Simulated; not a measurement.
# Ca2Ti2O6, PBE +U: a self-consistent calculation at fixed positions

Program: an electronic-structure code (development build), plane waves with its own PAW datasets. The cell matches entry 1567490 of the Crystallography Open Database, at 1.038 times its volume per atom.

## Input

Lengths are in Å, energies in eV and positions fractional. Keys for the starting density, mixing and convergence are left out.

```yaml
crystal:
  lattice:
    - [3.94601386, 3.94601386, 0.0]
    - [0.0, 3.94601386, 3.94601386]
    - [3.94601386, 0.0, 3.94601386]
  atoms:
    - { symbol: Ca, position: [0.0, 0.0, 0.0] }
    - { symbol: Ca, position: [0.5, 0.5, 0.5] }
    - { symbol: Ti, position: [0.25, 0.25, 0.25] }
    - { symbol: Ti, position: [0.75, 0.75, 0.75] }
    - { symbol: O, position: [0.0, 0.5, 0.0] }
    - { symbol: O, position: [0.5, 0.0, 0.5] }
    - { symbol: O, position: [0.0, 0.0, 0.5] }
    - { symbol: O, position: [0.5, 0.5, 0.0] }
    - { symbol: O, position: [0.0, 0.5, 0.5] }
    - { symbol: O, position: [0.5, 0.0, 0.0] }
kpoints:
  mp_grid: { grid: [4, 4, 4], shift: [0.0, 0.0, 0.0] }
magnetization:
  spin_polarized: true
scf:
  occupations: { method: fermi_dirac }
hamiltonian:
  pseudopotentials: { kind: paw }
  xc: pbe
  hubbard:
    projectors: all-electron-ortho-atomic
    sites: [{ species: Ti, l: d, u_eff: 1.85 }]
basis:
  ecutwfc: 420
```

## Result

- Free energy: -12050.2365 eV per cell, -1205.0236 eV per atom (its zero depends on the PAW datasets)
- Energy extrapolated to zero smearing: -12050.2364 eV per cell
- Valence electrons: 80
- k-points at the start of the run: 8
- Spin: collinear, with every site's spin moment under 0.01 μB

Electrons near each atom are the smooth valence density's integral over a sphere (radii in Å: Ca 1.40, Ti 1.40, O 0.95). The spheres may overlap, only waves up to 11 Å⁻¹ are summed, and the values aren't ionic charges.

| Atom | Electrons |
|---|---|
| Ca 1 | 8.30 |
| Ca 2 | 8.30 |
| Ti 3 | 11.83 |
| Ti 4 | 11.83 |
| O 5 | 5.71 |
| O 6 | 5.71 |
| O 7 | 5.71 |
| O 8 | 5.71 |
| O 9 | 5.71 |
| O 10 | 5.71 |

Long-wave Fourier components of the smooth valence density, as its integral over the cell times exp(-iG·r), in electrons:

| h k l | d, Å | Re | Im |
|---|---|---|---|
| 0 1 1 | 3.946 | -13.9 | 0.00 |
| 1 0 1 | 3.946 | -13.9 | 0.00 |
| 1 1 0 | 3.946 | -13.9 | 0.00 |
| 1 2 1 | 2.790 | 15.3 | 0.00 |
| 2 1 1 | 2.790 | 15.3 | 0.00 |
| 0 1 -1 | 2.790 | 15.3 | 0.00 |
| 1 0 -1 | 2.790 | 15.3 | 0.00 |
| 1 1 2 | 2.790 | 15.3 | 0.00 |
| 1 -1 0 | 2.790 | 15.3 | 0.00 |
| 0 0 2 | 2.278 | 18.9 | 0.00 |
| 0 2 0 | 2.278 | 18.9 | 0.00 |
| 2 0 0 | 2.278 | 18.9 | 0.00 |
| 2 2 2 | 2.278 | 18.9 | 0.00 |
| 0 2 2 | 1.973 | 34.2 | 0.00 |

This state isn't known to be the ground state.
